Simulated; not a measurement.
# Bi4Pb2SnS9, r2SCAN: a self-consistent calculation at fixed positions

Program: an electronic-structure code (development build), plane waves with its own PAW datasets. The cell is a known structure type with other elements put in, at an estimated volume. It was generated, and needn't be a real material.

## Input

Lengths are in Å, energies in eV and positions fractional. Keys for the starting density, mixing and convergence are left out.

```yaml
crystal:
  lattice:
    - [0.0, 4.064236, 0.0]
    - [6.665307, -2.032118, 0.0]
    - [2.63155, 0.0, -15.124866]
  atoms:
    - { symbol: Bi, position: [0.74841, 0.49682, 0.87418] }
    - { symbol: Bi, position: [0.25159, 0.50318, 0.12582] }
    - { symbol: Bi, position: [0.34673, 0.69346, 0.56472] }
    - { symbol: Bi, position: [0.65327, 0.30654, 0.43528] }
    - { symbol: Pb, position: [0.04613, 0.09226, 0.68288] }
    - { symbol: Pb, position: [0.95387, 0.90774, 0.31712] }
    - { symbol: Sn, position: [0.0, 0.0, 0.0] }
    - { symbol: S, position: [0.6358, 0.2716, 0.0361] }
    - { symbol: S, position: [0.3642, 0.7284, 0.9639] }
    - { symbol: S, position: [0.1138, 0.2276, 0.844] }
    - { symbol: S, position: [0.8862, 0.7724, 0.156] }
    - { symbol: S, position: [0.0, 0.0, 0.5] }
    - { symbol: S, position: [0.7064, 0.4128, 0.6146] }
    - { symbol: S, position: [0.2936, 0.5872, 0.3854] }
    - { symbol: S, position: [0.4085, 0.817, 0.7266] }
    - { symbol: S, position: [0.5915, 0.183, 0.2734] }
kpoints:
  mp_grid: { grid: [5, 3, 2], shift: [0.5, 0.0, 0.5] }
magnetization:
  spin_polarized: false
scf:
  occupations: { method: cold, width: 0.0489 }
  lower_state_search: "off"
hamiltonian:
  pseudopotentials: { kind: paw }
  xc: r2scan
basis:
  ecutwfc: 500
```

## Result

- Free energy: -87683.7673 eV per cell, -5480.2355 eV per atom (its zero depends on the PAW datasets)
- Energy extrapolated to zero smearing: -87683.7673 eV per cell
- Valence electrons: 156
- k-points at the start of the run: 15
- Spin: not polarised

Electrons near each atom are the smooth valence density's integral over a sphere (radii in Å: Bi 1.40, Pb 1.40, Sn 1.40, S 1.32). The spheres may overlap, only waves up to 11 Å⁻¹ are summed, and the values aren't ionic charges.

| Atom | Electrons |
|---|---|
| Bi 1 | 12.56 |
| Bi 2 | 12.56 |
| Bi 3 | 12.61 |
| Bi 4 | 12.61 |
| Pb 5 | 11.93 |
| Pb 6 | 11.93 |
| Sn 7 | 12.13 |
| S 8 | 5.27 |
| S 9 | 5.27 |
| S 10 | 5.32 |
| S 11 | 5.32 |
| S 12 | 5.30 |
| S 13 | 5.27 |
| S 14 | 5.27 |
| S 15 | 5.27 |
| S 16 | 5.27 |

Long-wave Fourier components of the smooth valence density, as its integral over the cell times exp(-iG·r), in electrons:

| h k l | d, Å | Re | Im |
|---|---|---|---|
| 0 0 1 | 15.125 | -2.20 | 0.00 |
| 0 0 2 | 7.562 | 15.9 | 0.00 |
| 0 1 0 | 6.567 | -1.48 | 0.00 |
| 0 1 1 | 6.440 | -2.19 | 0.00 |
| 0 1 -1 | 5.678 | -8.22 | 0.00 |
| 0 1 2 | 5.441 | 1.62 | 0.00 |
| 0 0 3 | 5.042 | 10.0 | 0.00 |
| 0 1 -2 | 4.585 | -16.1 | 0.00 |
| 0 1 3 | 4.378 | 20.8 | 0.00 |
| 1 0 0 | 3.883 | 12.3 | 0.00 |
| 1 -1 0 | 3.883 | 12.3 | 0.00 |
| 1 0 1 | 3.807 | 11.5 | 0.00 |
| 1 -1 -1 | 3.807 | 11.5 | 0.00 |
| 0 0 4 | 3.781 | -10.7 | 0.00 |

This state isn't known to be the ground state.
